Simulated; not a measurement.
# TbSi2Pd2, PBE: a self-consistent calculation at fixed positions

Program: an electronic-structure code (development build), plane waves with its own PAW datasets. The cell matches entry 1538945 of the Crystallography Open Database, at 1.009 times its volume per atom.

## Input

Lengths are in Å, energies in eV and positions fractional. Keys for the starting density, mixing and convergence are left out.

```yaml
crystal:
  lattice:
    - [0.0, 4.146141, 0.0]
    - [4.146141, 0.0, 0.0]
    - [2.073071, 2.073071, -4.951499]
  atoms:
    - { symbol: Tb, position: [0.0, 0.0, 0.0] }
    - { symbol: Si, position: [0.385, 0.385, 0.23] }
    - { symbol: Si, position: [0.615, 0.615, 0.77] }
    - { symbol: Pd, position: [0.75, 0.25, 0.5] }
    - { symbol: Pd, position: [0.25, 0.75, 0.5] }
kpoints:
  mp_grid: { grid: [5, 5, 4], shift: [0.0, 0.0, 0.5] }
magnetization:
  spin_polarized: false
scf:
  occupations: { method: fermi_dirac }
  lower_state_search: "off"
hamiltonian:
  pseudopotentials: { kind: paw }
  xc: pbe
basis:
  ecutwfc: 420
```

## Result

- Free energy: -25160.5197 eV per cell, -5032.1039 eV per atom (its zero depends on the PAW datasets)
- Energy extrapolated to zero smearing: -25160.0846 eV per cell
- Valence electrons: 63
- k-points at the start of the run: 30
- Spin: not polarised

Electrons near each atom are the smooth valence density's integral over a sphere (radii in Å: Tb 1.40, Si 1.40, Pd 1.40). The spheres may overlap, only waves up to 11 Å⁻¹ are summed, and the values aren't ionic charges.

| Atom | Electrons |
|---|---|
| Tb 1 | 16.84 |
| Si 2 | 3.73 |
| Si 3 | 3.73 |
| Pd 4 | 17.55 |
| Pd 5 | 17.55 |

Long-wave Fourier components of the smooth valence density, as its integral over the cell times exp(-iG·r), in electrons:

| h k l | d, Å | Re | Im |
|---|---|---|---|
| 0 0 1 | 4.952 | -14.3 | 0.00 |
| 0 1 0 | 3.825 | 10.9 | 0.00 |
| 0 1 1 | 3.825 | 10.9 | 0.00 |
| 1 0 0 | 3.825 | 10.9 | 0.00 |
| 1 0 1 | 3.825 | 10.9 | 0.00 |
| 1 1 1 | 2.932 | -9.46 | 0.00 |
| 1 -1 0 | 2.932 | -9.46 | 0.00 |
| 0 1 2 | 2.583 | 10.9 | 0.00 |
| 0 1 -1 | 2.583 | 10.9 | 0.00 |
| 1 0 2 | 2.583 | 10.9 | 0.00 |
| 1 0 -1 | 2.583 | 10.9 | 0.00 |
| 1 1 0 | 2.523 | 30.0 | 0.00 |
| 1 -1 1 | 2.523 | 30.0 | 0.00 |
| 1 -1 -1 | 2.523 | 30.0 | 0.00 |

This state isn't known to be the ground state.
